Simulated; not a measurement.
# Cl8C2, PBE: a self-consistent calculation at fixed positions

Program: an electronic-structure code (development build), plane waves with its own PAW datasets. The cell is a known structure type with other elements put in, then strained and with its atoms displaced. It was generated, and needn't be a real material.

## Input

Lengths are in Å, energies in eV and positions fractional. Keys for the starting density, mixing and convergence are left out.

```yaml
crystal:
  lattice:
    - [0.167121, 5.89369, -0.10714]
    - [5.484278, -2.783689, 0.119397]
    - [0.11748, 3.13201, -9.4508]
  atoms:
    - { symbol: Cl, position: [0.11364, 0.82831, 0.603554] }
    - { symbol: Cl, position: [0.880923, 0.639342, 0.901549] }
    - { symbol: Cl, position: [0.936475, 0.206371, 0.368803] }
    - { symbol: Cl, position: [0.063207, 0.284414, 0.105648] }
    - { symbol: C, position: [0.17797, 0.267987, 0.24539] }
    - { symbol: C, position: [0.824404, 0.714673, 0.760976] }
    - { symbol: Cl, position: [0.420724, 0.479001, 0.289695] }
    - { symbol: Cl, position: [0.282652, 0.049861, 0.199595] }
    - { symbol: Cl, position: [0.532593, 0.500237, 0.727209] }
    - { symbol: Cl, position: [0.704314, 0.984616, 0.800904] }
kpoints:
  mp_grid: { grid: [4, 3, 2], shift: [0.5, 0.5, 0.0] }
magnetization:
  spin_polarized: false
scf:
  occupations: { method: fermi_dirac }
  lower_state_search: "off"
hamiltonian:
  pseudopotentials: { kind: paw }
  xc: pbe
total_charge: -2
basis:
  ecutwfc: 420
```

## Result

- Free energy: -9128.7975 eV per cell, -912.8798 eV per atom (its zero depends on the PAW datasets)
- Energy extrapolated to zero smearing: -9128.6909 eV per cell
- Valence electrons: 66
- k-points at the start of the run: 12
- Spin: not polarised

Electrons near each atom are the smooth valence density's integral over a sphere (radii in Å: Cl 1.28, C 1.06). The spheres may overlap, only waves up to 11 Å⁻¹ are summed, and the values aren't ionic charges.

| Atom | Electrons |
|---|---|
| Cl 1 | 6.37 |
| Cl 2 | 6.49 |
| Cl 3 | 6.95 |
| Cl 4 | 6.49 |
| C 5 | 5.25 |
| C 6 | 4.10 |
| Cl 7 | 6.70 |
| Cl 8 | 6.63 |
| Cl 9 | 6.44 |
| Cl 10 | 6.29 |

Long-wave Fourier components of the smooth valence density, as its integral over the cell times exp(-iG·r), in electrons:

| h k l | d, Å | Re | Im |
|---|---|---|---|
| 0 0 1 | 9.392 | 2.83 | -0.66 |
| 0 1 0 | 5.561 | -1.83 | -3.64 |
| 1 0 1 | 5.168 | -17.5 | 0.40 |
| 1 0 0 | 5.087 | 8.22 | -1.48 |
| 1 -1 1 | 4.952 | 10.4 | -2.00 |
| 1 -1 0 | 4.858 | 14.1 | 0.55 |
| 0 1 -1 | 4.806 | 19.6 | -0.35 |
| 0 1 1 | 4.765 | -22.3 | -2.15 |
| 0 0 2 | 4.696 | -20.2 | 1.28 |
| 1 0 2 | 4.120 | -3.87 | -0.25 |
| 1 -1 2 | 4.020 | -18.8 | -2.51 |
| 1 0 -1 | 3.999 | 18.1 | 5.73 |
| 1 -1 -1 | 3.874 | -8.01 | 1.86 |
| 0 1 -2 | 3.605 | 1.87 | 6.03 |

This state isn't known to be the ground state.
